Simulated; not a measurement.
# Zn3P4Yb2, PBE: a self-consistent calculation at fixed positions

Program: an electronic-structure code (development build), plane waves with its own PAW datasets. The cell is a crystal's, with a point defect. It was generated, and needn't be a real material.

## Input

Lengths are in Å, energies in eV and positions fractional. Keys for the starting density, mixing and convergence are left out.

```yaml
crystal:
  lattice:
    - [6.035018, 3.352274, -0.044046]
    - [-2.016884, 3.3613, -0.040334]
    - [2.005965, 3.277154, 6.700869]
  atoms:
    - { symbol: Zn, position: [0.350468, 0.720283, 0.661059] }
    - { symbol: Zn, position: [0.833962, 0.151915, 0.625953] }
    - { symbol: Zn, position: [0.647707, 0.282408, 0.374493] }
    - { symbol: P, position: [0.041335, 0.367683, 0.244087] }
    - { symbol: P, position: [0.522554, 0.853709, 0.282981] }
    - { symbol: P, position: [0.440214, 0.105905, 0.761682] }
    - { symbol: P, position: [0.976228, 0.662804, 0.732859] }
    - { symbol: Yb, position: [0.998971, 0.031133, 0.981153] }
    - { symbol: Yb, position: [0.520653, 0.478615, 0.000425] }
kpoints:
  mp_grid: { grid: [3, 5, 3], shift: [0.0, 0.0, 0.0] }
magnetization:
  spin_polarized: false
scf:
  occupations: { method: fermi_dirac }
  lower_state_search: "off"
hamiltonian:
  pseudopotentials: { kind: paw }
  xc: pbe
basis:
  ecutwfc: 420
```

## Result

- Free energy: -40574.4604 eV per cell, -4508.2734 eV per atom (its zero depends on the PAW datasets)
- Energy extrapolated to zero smearing: -40574.3111 eV per cell
- Valence electrons: 104
- k-points at the start of the run: 23
- Spin: not polarised

Electrons near each atom are the smooth valence density's integral over a sphere (radii in Å: Zn 1.40, P 1.39, Yb 1.40). The spheres may overlap, only waves up to 11 Å⁻¹ are summed, and the values aren't ionic charges.

| Atom | Electrons |
|---|---|
| Zn 1 | 11.71 |
| Zn 2 | 11.32 |
| Zn 3 | 11.49 |
| P 4 | 4.35 |
| P 5 | 4.60 |
| P 6 | 4.97 |
| P 7 | 4.63 |
| Yb 8 | 22.10 |
| Yb 9 | 22.02 |

Long-wave Fourier components of the smooth valence density, as its integral over the cell times exp(-iG·r), in electrons:

| h k l | d, Å | Re | Im |
|---|---|---|---|
| 0 0 1 | 6.742 | 21.3 | 11.8 |
| 1 0 0 | 6.175 | -6.99 | 10.8 |
| 1 0 1 | 6.109 | 11.7 | 0.47 |
| 1 0 -1 | 3.789 | -2.44 | -9.68 |
| 0 1 0 | 3.783 | 2.21 | -12.8 |
| 1 0 2 | 3.743 | -4.35 | 3.44 |
| 0 1 1 | 3.741 | -10.9 | 6.83 |
| 1 -1 0 | 3.457 | 14.1 | 6.79 |
| 2 0 1 | 3.450 | 17.4 | -9.96 |
| 0 0 2 | 3.371 | 21.6 | -3.29 |
| 1 1 1 | 3.358 | 19.2 | 4.91 |
| 1 -1 1 | 3.090 | 33.1 | -7.02 |
| 2 0 0 | 3.087 | 30.3 | 3.73 |
| 1 -1 -1 | 3.062 | 50.8 | -4.00 |

This state isn't known to be the ground state.
